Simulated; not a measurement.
# Zn4Sr2Sb4, PBE: a self-consistent calculation at fixed positions

Program: an electronic-structure code (development build), plane waves with its own PAW datasets. The cell is strained, with displaced atoms. It was generated, and needn't be a real material.

## Input

Lengths are in Å, energies in eV and positions fractional. Keys for the starting density, mixing and convergence are left out.

```yaml
crystal:
  lattice:
    - [6.942575, 3.843613, 0.046518]
    - [-2.363342, 3.928743, -0.09558]
    - [2.411442, 3.767273, 7.508024]
  atoms:
    - { symbol: Zn, position: [0.353303, 0.731824, 0.660291] }
    - { symbol: Zn, position: [0.843774, 0.210657, 0.663655] }
    - { symbol: Zn, position: [0.119296, 0.856512, 0.364365] }
    - { symbol: Zn, position: [0.644548, 0.308548, 0.374133] }
    - { symbol: Sr, position: [0.004013, 0.070881, 0.992872] }
    - { symbol: Sr, position: [0.530297, 0.45756, 0.9961] }
    - { symbol: Sb, position: [0.071693, 0.426811, 0.228234] }
    - { symbol: Sb, position: [0.544717, 0.918305, 0.275968] }
    - { symbol: Sb, position: [0.466033, 0.092419, 0.739175] }
    - { symbol: Sb, position: [0.949844, 0.671804, 0.773413] }
kpoints:
  mp_grid: { grid: [3, 4, 3], shift: [0.5, 0.0, 0.0] }
magnetization:
  spin_polarized: false
scf:
  occupations: { method: fermi_dirac }
  lower_state_search: "off"
hamiltonian:
  pseudopotentials: { kind: paw }
  xc: pbe
basis:
  ecutwfc: 420
```

## Result

- Free energy: -46304.9533 eV per cell, -4630.4953 eV per atom (its zero depends on the PAW datasets)
- Energy extrapolated to zero smearing: -46304.9435 eV per cell
- Valence electrons: 128
- k-points at the start of the run: 19
- Spin: not polarised

Electrons near each atom are the smooth valence density's integral over a sphere (radii in Å: Zn 1.40, Sr 1.40, Sb 1.40). The spheres may overlap, only waves up to 11 Å⁻¹ are summed, and the values aren't ionic charges.

| Atom | Electrons |
|---|---|
| Zn 1 | 11.36 |
| Zn 2 | 11.05 |
| Zn 3 | 11.05 |
| Zn 4 | 11.20 |
| Sr 5 | 8.11 |
| Sr 6 | 8.11 |
| Sb 7 | 13.22 |
| Sb 8 | 13.27 |
| Sb 9 | 13.38 |
| Sb 10 | 13.26 |

Long-wave Fourier components of the smooth valence density, as its integral over the cell times exp(-iG·r), in electrons:

| h k l | d, Å | Re | Im |
|---|---|---|---|
| 0 0 1 | 7.527 | -9.23 | 3.30 |
| 1 0 1 | 7.048 | 3.20 | -1.61 |
| 1 0 0 | 6.985 | -0.31 | 2.13 |
| 0 1 0 | 4.433 | 7.41 | -1.48 |
| 0 1 1 | 4.330 | -10.9 | 0.51 |
| 1 0 2 | 4.261 | -4.31 | 2.45 |
| 1 0 -1 | 4.220 | 8.21 | 0.57 |
| 1 -1 0 | 4.028 | -32.1 | -6.39 |
| 2 0 1 | 3.965 | -37.9 | 0.24 |
| 1 1 1 | 3.906 | -14.3 | 5.05 |
| 0 0 2 | 3.764 | -38.7 | 4.92 |
| 1 -1 1 | 3.616 | 29.9 | 1.15 |
| 2 0 2 | 3.524 | 13.8 | 0.79 |
| 1 1 0 | 3.511 | 7.71 | 2.47 |

This state isn't known to be the ground state.
